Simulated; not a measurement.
# Li2Pt2Ga3Si, LDA: a self-consistent calculation at fixed positions

Program: an electronic-structure code (development build), plane waves with its own PAW datasets. The cell is a crystal's, with a point defect. It was generated, and needn't be a real material.

## Input

Lengths are in Å, energies in eV and positions fractional. Keys for the starting density, mixing and convergence are left out.

```yaml
crystal:
  lattice:
    - [-3.09405, 0.009965, 3.051051]
    - [3.116055, 0.001382, 3.073056]
    - [-0.008583, 6.109732, 0.011347]
  atoms:
    - { symbol: Li, position: [0.049555, 0.066238, 0.968313] }
    - { symbol: Li, position: [0.515892, 0.520532, 0.470671] }
    - { symbol: Pt, position: [0.048246, 0.034338, 0.493053] }
    - { symbol: Pt, position: [0.475488, 0.522955, 0.937811] }
    - { symbol: Ga, position: [0.970318, 0.544103, 0.22688] }
    - { symbol: Ga, position: [0.458503, 0.962512, 0.697344] }
    - { symbol: Si, position: [0.975461, 0.488508, 0.726437] }
    - { symbol: Ga, position: [0.564951, 0.037681, 0.241942] }
kpoints:
  mp_grid: { grid: [4, 4, 3], shift: [0.5, 0.0, 0.5] }
magnetization:
  spin_polarized: false
scf:
  occupations: { method: fermi_dirac }
  lower_state_search: "off"
hamiltonian:
  pseudopotentials: { kind: paw }
  xc: lda
basis:
  ecutwfc: 420
```

## Result

- Free energy: -36626.3373 eV per cell, -4578.2922 eV per atom (its zero depends on the PAW datasets)
- Energy extrapolated to zero smearing: -36626.3042 eV per cell
- Valence electrons: 85
- k-points at the start of the run: 24
- Spin: not polarised

Electrons near each atom are the smooth valence density's integral over a sphere (radii in Å: Li 1.40, Pt 1.40, Ga 1.40, Si 1.40). The spheres may overlap, only waves up to 11 Å⁻¹ are summed, and the values aren't ionic charges.

| Atom | Electrons |
|---|---|
| Li 1 | 3.04 |
| Li 2 | 3.11 |
| Pt 3 | 17.28 |
| Pt 4 | 17.10 |
| Ga 5 | 12.06 |
| Ga 6 | 12.57 |
| Si 7 | 3.45 |
| Ga 8 | 12.09 |

Long-wave Fourier components of the smooth valence density, as its integral over the cell times exp(-iG·r), in electrons:

| h k l | d, Å | Re | Im |
|---|---|---|---|
| 0 0 1 | 6.110 | -3.12 | -3.92 |
| 0 1 0 | 4.376 | 7.99 | 1.12 |
| 1 0 0 | 4.345 | -8.10 | -3.06 |
| 0 1 1 | 3.559 | -25.9 | 5.65 |
| 0 1 -1 | 3.557 | -21.3 | -0.04 |
| 1 0 1 | 3.549 | -6.91 | -10.1 |
| 1 0 -1 | 3.533 | -24.1 | 14.8 |
| 1 -1 0 | 3.105 | -2.12 | -0.32 |
| 1 1 0 | 3.062 | -1.77 | -5.41 |
| 0 0 2 | 3.055 | -3.92 | 0.62 |
| 1 -1 1 | 2.771 | -3.08 | 13.9 |
| 1 -1 -1 | 2.765 | 3.51 | -7.14 |
| 1 1 1 | 2.741 | 11.1 | 16.8 |
| 1 1 -1 | 2.733 | -8.82 | -4.87 |

This state isn't known to be the ground state.
